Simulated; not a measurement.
# ClDyO4Bi2, PBE: a self-consistent calculation at fixed positions

Program: an electronic-structure code (development build), plane waves with its own PAW datasets. The cell is a known structure type with other elements put in, at an estimated volume. It was generated, and needn't be a real material.

## Input

Lengths are in Å, energies in eV and positions fractional. Keys for the starting density, mixing and convergence are left out.

```yaml
crystal:
  lattice:
    - [3.882405, 0.0, 0.0]
    - [0.0, 3.882405, 0.0]
    - [0.0, 0.0, 8.993141]
  atoms:
    - { symbol: Cl, position: [0.0, 0.0, 0.5] }
    - { symbol: Dy, position: [0.0, 0.0, 0.0] }
    - { symbol: O, position: [0.5, 0.0, 0.848] }
    - { symbol: O, position: [0.0, 0.5, 0.848] }
    - { symbol: O, position: [0.5, 0.0, 0.152] }
    - { symbol: O, position: [0.0, 0.5, 0.152] }
    - { symbol: Bi, position: [0.5, 0.5, 0.7193] }
    - { symbol: Bi, position: [0.5, 0.5, 0.2807] }
kpoints:
  mp_grid: { grid: [5, 5, 2], shift: [0.5, 0.5, 0.5] }
magnetization:
  spin_polarized: false
scf:
  occupations: { method: fermi_dirac }
  lower_state_search: "off"
hamiltonian:
  pseudopotentials: { kind: paw }
  xc: pbe
basis:
  ecutwfc: 420
```

## Result

- Free energy: -38749.2554 eV per cell, -4843.6569 eV per atom (its zero depends on the PAW datasets)
- Energy extrapolated to zero smearing: -38748.9089 eV per cell
- Valence electrons: 81
- k-points at the start of the run: 6
- Spin: not polarised

Electrons near each atom are the smooth valence density's integral over a sphere (radii in Å: Cl 1.28, Dy 1.40, O 0.95, Bi 1.40). The spheres may overlap, only waves up to 11 Å⁻¹ are summed, and the values aren't ionic charges.

| Atom | Electrons |
|---|---|
| Cl 1 | 6.18 |
| Dy 2 | 17.92 |
| O 3 | 5.67 |
| O 4 | 5.67 |
| O 5 | 5.67 |
| O 6 | 5.67 |
| Bi 7 | 12.69 |
| Bi 8 | 12.69 |

Long-wave Fourier components of the smooth valence density, as its integral over the cell times exp(-iG·r), in electrons:

| h k l | d, Å | Re | Im |
|---|---|---|---|
| 0 0 1 | 8.993 | 20.4 | 0.00 |
| 0 0 2 | 4.497 | -6.08 | 0.00 |
| 0 1 1 | 3.564 | 13.4 | 0.00 |
| 0 1 -1 | 3.564 | 13.4 | 0.00 |
| 1 0 1 | 3.564 | 13.4 | 0.00 |
| 1 0 -1 | 3.564 | 13.4 | 0.00 |
| 0 0 3 | 2.998 | 0.32 | 0.00 |
| 0 1 2 | 2.939 | 30.1 | 0.00 |
| 0 1 -2 | 2.939 | 30.1 | 0.00 |
| 1 0 2 | 2.939 | 30.1 | 0.00 |
| 1 0 -2 | 2.939 | 30.1 | 0.00 |
| 1 1 0 | 2.745 | 12.1 | 0.00 |
| 1 -1 0 | 2.745 | 12.1 | 0.00 |
| 1 1 1 | 2.626 | -3.61 | 0.00 |

This state isn't known to be the ground state.
